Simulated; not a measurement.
# In2Na2, PBE: a self-consistent calculation at fixed positions

Program: an electronic-structure code (development build), plane waves with its own PAW datasets. The cell matches entry 1538895 of the Crystallography Open Database, at 1.021 times its volume per atom.

## Input

Lengths are in Å, energies in eV and positions fractional. Keys for the starting density, mixing and convergence are left out.

```yaml
crystal:
  lattice:
    - [0.0, 3.691179, 3.691179]
    - [3.691179, 0.0, 3.691179]
    - [3.691179, 3.691179, 0.0]
  atoms:
    - { symbol: In, position: [0.0, 0.0, 0.0] }
    - { symbol: In, position: [0.25, 0.25, 0.25] }
    - { symbol: Na, position: [0.5, 0.5, 0.5] }
    - { symbol: Na, position: [0.75, 0.75, 0.75] }
kpoints:
  mp_grid: { grid: [4, 4, 4], shift: [0.0, 0.0, 0.0] }
magnetization:
  spin_polarized: false
scf:
  occupations: { method: fermi_dirac, width: 0.0274 }
  lower_state_search: "off"
hamiltonian:
  pseudopotentials: { kind: paw }
  xc: pbe
basis:
  ecutwfc: 420
```

## Result

- Free energy: -14168.8656 eV per cell, -3542.2164 eV per atom (its zero depends on the PAW datasets)
- Energy extrapolated to zero smearing: -14168.8567 eV per cell
- Valence electrons: 44
- k-points at the start of the run: 8
- Spin: not polarised

Electrons near each atom are the smooth valence density's integral over a sphere (radii in Å: In 1.40, Na 1.40). The spheres may overlap, only waves up to 11 Å⁻¹ are summed, and the values aren't ionic charges.

| Atom | Electrons |
|---|---|
| In 1 | 11.42 |
| In 2 | 11.42 |
| Na 3 | 8.29 |
| Na 4 | 8.29 |

Long-wave Fourier components of the smooth valence density, as its integral over the cell times exp(-iG·r), in electrons:

| h k l | d, Å | Re | Im |
|---|---|---|---|
| 0 1 0 | 4.262 | 2.24 | -2.24 |
| 1 0 0 | 4.262 | 2.24 | -2.24 |
| 0 0 1 | 4.262 | 2.24 | -2.24 |
| 1 1 1 | 4.262 | 2.24 | 2.24 |
| 0 1 -1 | 2.610 | 25.6 | 0.00 |
| 1 0 -1 | 2.610 | 25.6 | 0.00 |
| 1 -1 0 | 2.610 | 25.6 | 0.00 |
| 1 1 2 | 2.610 | 25.6 | 0.00 |
| 1 2 1 | 2.610 | 25.6 | 0.00 |
| 2 1 1 | 2.610 | 25.6 | 0.00 |
| 0 2 1 | 2.226 | -0.31 | -0.31 |
| 1 1 -1 | 2.226 | -0.31 | 0.31 |
| 1 2 0 | 2.226 | -0.31 | -0.31 |
| 1 -1 1 | 2.226 | -0.31 | 0.31 |

This state isn't known to be the ground state.
